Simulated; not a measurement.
# Zr3Si4C4Tl2Co2, a composed functional +U: a self-consistent calculation at fixed positions

Program: an electronic-structure code (development build), plane waves with its own PAW datasets. The cell is a stack of two films. It was generated, and needn't be a real material.

## Input

Lengths are in Å, energies in eV and positions fractional. Keys for the starting density, mixing and convergence are left out.

```yaml
crystal:
  lattice:
    - [3.60434, -0.017224, 0.014241]
    - [-0.017685, 3.675572, 0.009192]
    - [0.065132, 0.040944, 16.444958]
  atoms:
    - { symbol: Zr, position: [0.70439, 0.839431, 0.279756] }
    - { symbol: Zr, position: [0.240727, 0.264015, 0.4412] }
    - { symbol: Zr, position: [0.227308, 0.820511, 0.100663] }
    - { symbol: Si, position: [0.671451, 0.296821, 0.038835] }
    - { symbol: Si, position: [0.72653, 0.322615, 0.152489] }
    - { symbol: Si, position: [0.726774, 0.796022, 0.500338] }
    - { symbol: Si, position: [0.157879, 0.353175, 0.228714] }
    - { symbol: C, position: [0.883227, 0.1963, 0.629768] }
    - { symbol: C, position: [0.425137, 0.72417, 0.618433] }
    - { symbol: Tl, position: [0.38441, 0.15578, 0.920624] }
    - { symbol: Tl, position: [0.94359, 0.670877, 0.784103] }
    - { symbol: Co, position: [0.41601, 0.182987, 0.665662] }
    - { symbol: Co, position: [0.908706, 0.702996, 0.605283] }
    - { symbol: C, position: [0.362199, 0.167394, 0.767303] }
    - { symbol: C, position: [0.892871, 0.649751, 0.929566] }
kpoints:
  mp_grid: { grid: [5, 5, 2], shift: [0.5, 0.5, 0.5] }
magnetization:
  spin_polarized: false
scf:
  occupations: { method: fermi_dirac }
  lower_state_search: "off"
hamiltonian:
  pseudopotentials: { kind: paw }
  xc:
    exchange: { pbe: { weight: 1.0, kappa: 0.529, mu: 0.2467 } }
    correlation: lyp
  hubbard:
    projectors: all-electron-ortho-atomic
    sites: [{ species: Co, l: d, u_eff: 1.35 }]
basis:
  ecutwfc: 420
```

## Result

- Free energy: -49283.6594 eV per cell, -3285.5773 eV per atom (its zero depends on the PAW datasets)
- Energy extrapolated to zero smearing: -49283.5069 eV per cell
- Valence electrons: 128
- k-points at the start of the run: 25
- Spin: not polarised

Electrons near each atom are the smooth valence density's integral over a sphere (radii in Å: Zr 1.40, Si 1.40, C 1.06, Tl 1.40, Co 1.39). The spheres may overlap, only waves up to 11 Å⁻¹ are summed, and the values aren't ionic charges.

| Atom | Electrons |
|---|---|
| Zr 1 | 10.16 |
| Zr 2 | 9.97 |
| Zr 3 | 10.35 |
| Si 4 | 4.32 |
| Si 5 | 4.72 |
| Si 6 | 4.26 |
| Si 7 | 4.14 |
| C 8 | 3.98 |
| C 9 | 4.05 |
| Tl 10 | 11.54 |
| Tl 11 | 11.40 |
| Co 12 | 18.27 |
| Co 13 | 18.58 |
| C 14 | 3.81 |
| C 15 | 3.45 |

Eigenvalues of the Hubbard occupation matrices (for one spin):

- Co 12 3d: 0.64 0.72 0.79 0.80 0.90
- Co 13 3d: 0.60 0.79 0.83 0.85 0.87

Long-wave Fourier components of the smooth valence density, as its integral over the cell times exp(-iG·r), in electrons:

| h k l | d, Å | Re | Im |
|---|---|---|---|
| 0 0 1 | 16.444 | -10.6 | 23.9 |
| 0 0 2 | 8.222 | -6.36 | -23.6 |
| 0 0 3 | 5.481 | 13.7 | 11.9 |
| 0 0 4 | 4.111 | -18.2 | 7.02 |
| 0 1 0 | 3.675 | 7.04 | 3.60 |
| 1 0 0 | 3.604 | 0.30 | -5.57 |
| 0 1 1 | 3.591 | 7.30 | -2.38 |
| 0 1 -1 | 3.583 | -1.92 | 1.22 |
| 1 0 1 | 3.526 | -2.13 | -4.33 |
| 1 0 -1 | 3.515 | -6.76 | -6.45 |
| 0 1 2 | 3.362 | 7.20 | -4.17 |
| 0 1 -2 | 3.349 | -11.2 | -2.14 |
| 1 0 2 | 3.311 | 3.72 | -8.88 |
| 1 0 -2 | 3.291 | 0.53 | -4.67 |

This state isn't known to be the ground state.
